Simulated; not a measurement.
# F6BK, a composed functional: a self-consistent calculation at fixed positions

Program: an electronic-structure code (development build), plane waves with its own PAW datasets. The cell is a known structure type with other elements put in, then strained and with its atoms displaced. It was generated, and needn't be a real material.

## Input

Lengths are in Å, energies in eV and positions fractional. Keys for the starting density, mixing and convergence are left out.

```yaml
crystal:
  lattice:
    - [3.460078, 2.136005, 2.284692]
    - [-3.405775, 1.992909, 2.328216]
    - [-0.096774, -3.987668, 2.181105]
  atoms:
    - { symbol: F, position: [0.24687, 0.92916, 0.248529] }
    - { symbol: F, position: [0.242463, 0.239794, 0.924917] }
    - { symbol: F, position: [0.924544, 0.258261, 0.255064] }
    - { symbol: F, position: [0.752731, 0.087033, 0.754048] }
    - { symbol: F, position: [0.07594, 0.740197, 0.748082] }
    - { symbol: F, position: [0.750047, 0.749133, 0.072965] }
    - { symbol: B, position: [0.980843, 0.991029, 0.997503] }
    - { symbol: K, position: [0.496773, 0.506366, 0.492853] }
kpoints:
  mp_grid: { grid: [4, 4, 4], shift: [0.5, 0.5, 0.5] }
magnetization:
  spin_polarized: false
scf:
  occupations: { method: gaussian, width: 0.0165 }
  lower_state_search: "off"
hamiltonian:
  pseudopotentials: { kind: paw }
  xc: { exchange: r2scan, correlation: pbe }
basis:
  ecutwfc: 500
```

## Result

- Free energy: -6554.5019 eV per cell, -819.3127 eV per atom (its zero depends on the PAW datasets)
- Energy extrapolated to zero smearing: -6554.4996 eV per cell
- Valence electrons: 54
- k-points at the start of the run: 32
- Spin: not polarised

Electrons near each atom are the smooth valence density's integral over a sphere (radii in Å: F 0.96, B 1.15, K 1.40). The spheres may overlap, only waves up to 11 Å⁻¹ are summed, and the values aren't ionic charges.

| Atom | Electrons |
|---|---|
| F 1 | 6.66 |
| F 2 | 6.61 |
| F 3 | 6.64 |
| F 4 | 6.71 |
| F 5 | 6.64 |
| F 6 | 6.69 |
| B 7 | 4.01 |
| K 8 | 7.86 |

Long-wave Fourier components of the smooth valence density, as its integral over the cell times exp(-iG·r), in electrons:

| h k l | d, Å | Re | Im |
|---|---|---|---|
| 1 0 0 | 4.548 | 6.74 | 0.10 |
| 0 1 0 | 4.510 | 5.72 | -0.17 |
| 0 0 1 | 4.423 | 6.18 | -0.19 |
| 1 0 -1 | 3.540 | 8.15 | 0.00 |
| 1 -1 0 | 3.430 | 7.25 | 0.07 |
| 0 1 -1 | 3.413 | 8.19 | -0.16 |
| 1 1 0 | 3.014 | 4.98 | -0.79 |
| 0 1 1 | 2.953 | 5.59 | 0.09 |
| 1 0 1 | 2.898 | 4.81 | 0.64 |
| 1 1 -1 | 2.805 | 5.19 | -0.32 |
| 1 -1 -1 | 2.764 | 5.68 | 0.35 |
| 1 -1 1 | 2.660 | 5.16 | -0.99 |
| 2 0 0 | 2.274 | -8.58 | -0.16 |
| 1 1 1 | 2.263 | -26.7 | 0.04 |

This state isn't known to be the ground state.
